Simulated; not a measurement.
# V2Cd2Cu2F8Nb, PBE +U: a self-consistent calculation at fixed positions

Program: an electronic-structure code (development build), plane waves with its own PAW datasets. The cell is a crystal's, with a point defect. It was generated, and needn't be a real material.

## Input

Lengths are in Å, energies in eV and positions fractional. Keys for the starting density, mixing and convergence are left out.

```yaml
crystal:
  lattice:
    - [3.278576, 5.019837, -0.001365]
    - [3.279025, -5.02013, 0.000127]
    - [0.001388, 0.001092, -7.349267]
  atoms:
    - { symbol: V, position: [0.365124, 0.635879, 0.240773], spin: 2.0 }
    - { symbol: V, position: [0.643001, 0.345881, 0.752616], spin: 2.0 }
    - { symbol: Cd, position: [0.000779, 0.007442, 0.498233] }
    - { symbol: Cd, position: [0.997976, 0.993275, 0.000922] }
    - { symbol: Cu, position: [0.682223, 0.319841, 0.255466], spin: 1.0 }
    - { symbol: Cu, position: [0.317903, 0.681165, 0.749458], spin: 1.0 }
    - { symbol: F, position: [0.725841, 0.767806, 0.251759] }
    - { symbol: F, position: [0.292831, 0.241702, 0.74284] }
    - { symbol: F, position: [0.765532, 0.718309, 0.749043] }
    - { symbol: F, position: [0.2339, 0.284729, 0.249175] }
    - { symbol: F, position: [0.251413, 0.748578, 0.454763] }
    - { symbol: F, position: [0.735046, 0.251673, 0.95953] }
    - { symbol: F, position: [0.755072, 0.255628, 0.545277] }
    - { symbol: F, position: [0.249564, 0.743422, 0.037734] }
    - { symbol: Nb, position: [0.96141, 0.560059, 0.50471], spin: -1.0 }
kpoints:
  mp_grid: { grid: [4, 4, 3], shift: [0.0, 0.0, 0.0] }
magnetization:
  spin_polarized: true
scf:
  occupations: { method: cold, width: 0.2978 }
  lower_state_search: "off"
hamiltonian:
  pseudopotentials: { kind: paw }
  xc: pbe
  hubbard:
    projectors: all-electron-ortho-atomic
    sites:
      - { species: Cu, l: d, u_eff: 1.14 }
      - { species: Nb, l: d, u_eff: 3.85 }
      - { species: V, l: d, u_eff: 5.14 }
total_charge: 2
basis:
  ecutwfc: 420
```

## Result

- Free energy: -46603.6463 eV per cell, -3106.9098 eV per atom (its zero depends on the PAW datasets)
- Energy extrapolated to zero smearing: -46603.6424 eV per cell
- Valence electrons: 171
- k-points at the start of the run: 26
- Spin: collinear
- Total spin moment of the cell: about 4.0 μB

Electrons near each atom are the smooth valence density's integral over a sphere (radii in Å: V 1.40, Cd 1.40, Cu 1.40, F 0.96, Nb 1.40). The spheres may overlap, only waves up to 11 Å⁻¹ are summed, and the values aren't ionic charges. The spin moments are the program's own, from other spheres that don't overlap.

| Atom | Electrons | Spin moment, μB |
|---|---|---|
| V 1 | 12.56 | 1.98 |
| V 2 | 12.97 | 1.80 |
| Cd 3 | 18.59 | 0.00 |
| Cd 4 | 18.27 | 0.01 |
| Cu 5 | 18.07 | -0.03 |
| Cu 6 | 18.00 | -0.03 |
| F 7 | 6.68 | 0.00 |
| F 8 | 6.68 | 0.01 |
| F 9 | 6.66 | 0.00 |
| F 10 | 6.68 | 0.02 |
| F 11 | 6.95 | 0.03 |
| F 12 | 6.73 | 0.01 |
| F 13 | 6.93 | 0.01 |
| F 14 | 6.70 | 0.01 |
| Nb 15 | 12.67 | -0.48 |

Long-wave Fourier components of the smooth valence density, as its integral over the cell times exp(-iG·r), in electrons:

| h k l | d, Å | Re | Im |
|---|---|---|---|
| 0 0 1 | 7.349 | -11.2 | 0.14 |
| 0 1 0 | 5.490 | -5.28 | 2.99 |
| 1 0 0 | 5.490 | 14.7 | 3.05 |
| 1 -1 0 | 5.020 | -1.84 | -5.80 |
| 1 0 1 | 4.399 | -1.97 | -3.09 |
| 0 1 1 | 4.399 | 0.85 | -0.78 |
| 0 1 -1 | 4.398 | 15.6 | -1.26 |
| 1 0 -1 | 4.397 | -17.7 | -2.20 |
| 1 -1 1 | 4.146 | 8.96 | 2.13 |
| 1 -1 -1 | 4.145 | 4.34 | 6.80 |
| 0 0 2 | 3.675 | -15.4 | -0.52 |
| 1 1 0 | 3.279 | 68.4 | 2.98 |
| 1 0 2 | 3.054 | 55.5 | 0.78 |
| 0 1 2 | 3.054 | 45.6 | 3.91 |

This state isn't known to be the ground state.
